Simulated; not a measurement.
# Er2Fe2Si4B, a composed functional: a self-consistent calculation at fixed positions

Program: an electronic-structure code (development build), plane waves with its own PAW datasets. The cell is a crystal's, with a point defect. It was generated, and needn't be a real material.

## Input

Lengths are in Å, energies in eV and positions fractional. Keys for the starting density, mixing and convergence are left out.

```yaml
crystal:
  lattice:
    - [4.22442, 0.037543, 0.003105]
    - [2.034251, -7.918731, -0.122413]
    - [-0.003039, -0.058432, -4.269302]
  atoms:
    - { symbol: Er, position: [0.094995, 0.773054, 0.705141] }
    - { symbol: Er, position: [0.902654, 0.215461, 0.251108] }
    - { symbol: Fe, position: [0.790827, 0.479203, 0.76206] }
    - { symbol: Fe, position: [0.236408, 0.482872, 0.216287] }
    - { symbol: Si, position: [0.495484, 0.05327, 0.751947] }
    - { symbol: Si, position: [0.503151, 0.927696, 0.254563] }
    - { symbol: Si, position: [0.329197, 0.370334, 0.772632] }
    - { symbol: Si, position: [0.618492, 0.61776, 0.258079] }
    - { symbol: B, position: [0.906313, 0.085563, 0.805385] }
kpoints:
  mp_grid: { grid: [5, 3, 4], shift: [0.5, 0.0, 0.5] }
magnetization:
  spin_polarized: false
scf:
  occupations: { method: fermi_dirac }
  lower_state_search: "off"
hamiltonian:
  pseudopotentials: { kind: paw }
  xc: { exchange: { rpw86: 0.42, slater: 0.58 }, correlation: lyp }
basis:
  ecutwfc: 420
```

## Result

- Free energy: -35359.9821 eV per cell, -3928.8869 eV per atom (its zero depends on the PAW datasets)
- Energy extrapolated to zero smearing: -35359.4429 eV per cell
- Valence electrons: 95
- k-points at the start of the run: 30
- Spin: not polarised

Electrons near each atom are the smooth valence density's integral over a sphere (radii in Å: Er 1.40, Fe 1.40, Si 1.40, B 1.15). The spheres may overlap, only waves up to 11 Å⁻¹ are summed, and the values aren't ionic charges.

| Atom | Electrons |
|---|---|
| Er 1 | 20.06 |
| Er 2 | 20.23 |
| Fe 3 | 15.99 |
| Fe 4 | 16.12 |
| Si 5 | 3.90 |
| Si 6 | 3.46 |
| Si 7 | 3.87 |
| Si 8 | 3.65 |
| B 9 | 2.96 |

Long-wave Fourier components of the smooth valence density, as its integral over the cell times exp(-iG·r), in electrons:

| h k l | d, Å | Re | Im |
|---|---|---|---|
| 0 1 0 | 7.934 | -19.1 | -4.55 |
| 0 0 1 | 4.268 | -0.21 | 1.49 |
| 1 0 0 | 4.101 | 28.0 | 0.55 |
| 1 1 0 | 4.063 | 17.8 | 0.70 |
| 0 2 0 | 3.967 | -2.31 | 2.48 |
| 0 1 1 | 3.805 | -30.8 | -5.31 |
| 0 1 -1 | 3.713 | 22.7 | -5.69 |
| 1 -1 0 | 3.331 | -16.1 | 3.39 |
| 1 2 0 | 3.271 | -12.3 | -1.37 |
| 1 0 -1 | 2.970 | 2.61 | -2.29 |
| 1 1 1 | 2.952 | -3.49 | -0.87 |
| 0 2 1 | 2.949 | -2.67 | -0.05 |
| 1 0 1 | 2.944 | -7.78 | 3.70 |
| 1 1 -1 | 2.933 | -2.35 | -1.34 |

This state isn't known to be the ground state.
